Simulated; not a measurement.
# Lu2Si2O7, r2SCAN: a self-consistent calculation at fixed positions

Program: an electronic-structure code (development build), plane waves with its own PAW datasets. The cell is a slab in vacuum. It was generated, and needn't be a real material.

## Input

Lengths are in Å, energies in eV and positions fractional. Keys for the starting density, mixing and convergence are left out.

```yaml
crystal:
  lattice:
    - [5.527748, 0.0, 0.0]
    - [-1.395539, 5.325171, 0.0]
    - [0.0, 0.0, 20.64051481]
  atoms:
    - { symbol: Lu, position: [0.421033, 0.803387, 0.58376428] }
    - { symbol: Lu, position: [0.817095, 0.428466, 0.58818857] }
    - { symbol: Si, position: [0.283278, 0.281536, 0.49701512] }
    - { symbol: Si, position: [0.821596, 0.82933, 0.45650775] }
    - { symbol: O, position: [0.047265, 0.050172, 0.47663702] }
    - { symbol: O, position: [0.401646, 0.393732, 0.42968921] }
    - { symbol: O, position: [0.700191, 0.692623, 0.52524272] }
    - { symbol: O, position: [0.474319, 0.175149, 0.54021619] }
    - { symbol: O, position: [0.925879, 0.628949, 0.41181143] }
    - { symbol: O, position: [0.645556, 0.923085, 0.41472174] }
    - { symbol: O, position: [0.178004, 0.483647, 0.53889033] }
kpoints:
  mp_grid: { grid: [4, 4, 1], shift: [0.5, 0.0, 0.0] }
magnetization:
  spin_polarized: false
scf:
  occupations: { method: fermi_dirac, width: 0.05 }
  lower_state_search: "off"
hamiltonian:
  pseudopotentials: { kind: paw }
  xc: r2scan
efield:
  axis: 3
  dipole_correction: true
basis:
  ecutwfc: 500
```

## Result

- Free energy: -34746.5882 eV per cell, -3158.7807 eV per atom (its zero depends on the PAW datasets)
- Energy extrapolated to zero smearing: -34746.5392 eV per cell
- Valence electrons: 100
- k-points at the start of the run: 8
- Spin: not polarised

Electrons near each atom are the smooth valence density's integral over a sphere (radii in Å: Lu 1.40, Si 1.40, O 0.95). The spheres may overlap, only waves up to 11 Å⁻¹ are summed, and the values aren't ionic charges.

| Atom | Electrons |
|---|---|
| Lu 1 | 22.91 |
| Lu 2 | 22.82 |
| Si 3 | 7.46 |
| Si 4 | 7.98 |
| O 5 | 6.02 |
| O 6 | 5.63 |
| O 7 | 5.88 |
| O 8 | 5.90 |
| O 9 | 5.50 |
| O 10 | 5.70 |
| O 11 | 5.91 |

Long-wave Fourier components of the smooth valence density, as its integral over the cell times exp(-iG·r), in electrons:

| h k l | d, Å | Re | Im |
|---|---|---|---|
| 0 0 1 | 20.640 | -88.9 | 18.3 |
| 0 0 2 | 10.320 | 59.4 | -30.5 |
| 0 0 3 | 6.880 | -21.8 | 33.6 |
| 1 0 0 | 5.347 | -12.1 | 10.7 |
| 0 1 0 | 5.325 | -14.6 | 11.9 |
| 1 0 1 | 5.176 | 8.38 | -14.2 |
| 1 0 -1 | 5.176 | 12.7 | -2.61 |
| 0 0 4 | 5.160 | -12.6 | -28.0 |
| 0 1 1 | 5.156 | 9.57 | -17.1 |
| 0 1 -1 | 5.156 | 14.9 | -2.57 |
| 1 0 2 | 4.748 | -3.01 | 12.7 |
| 1 0 -2 | 4.748 | -9.83 | -7.61 |
| 0 1 2 | 4.732 | -1.45 | 16.8 |
| 0 1 -2 | 4.732 | -10.7 | -7.89 |

This state isn't known to be the ground state.
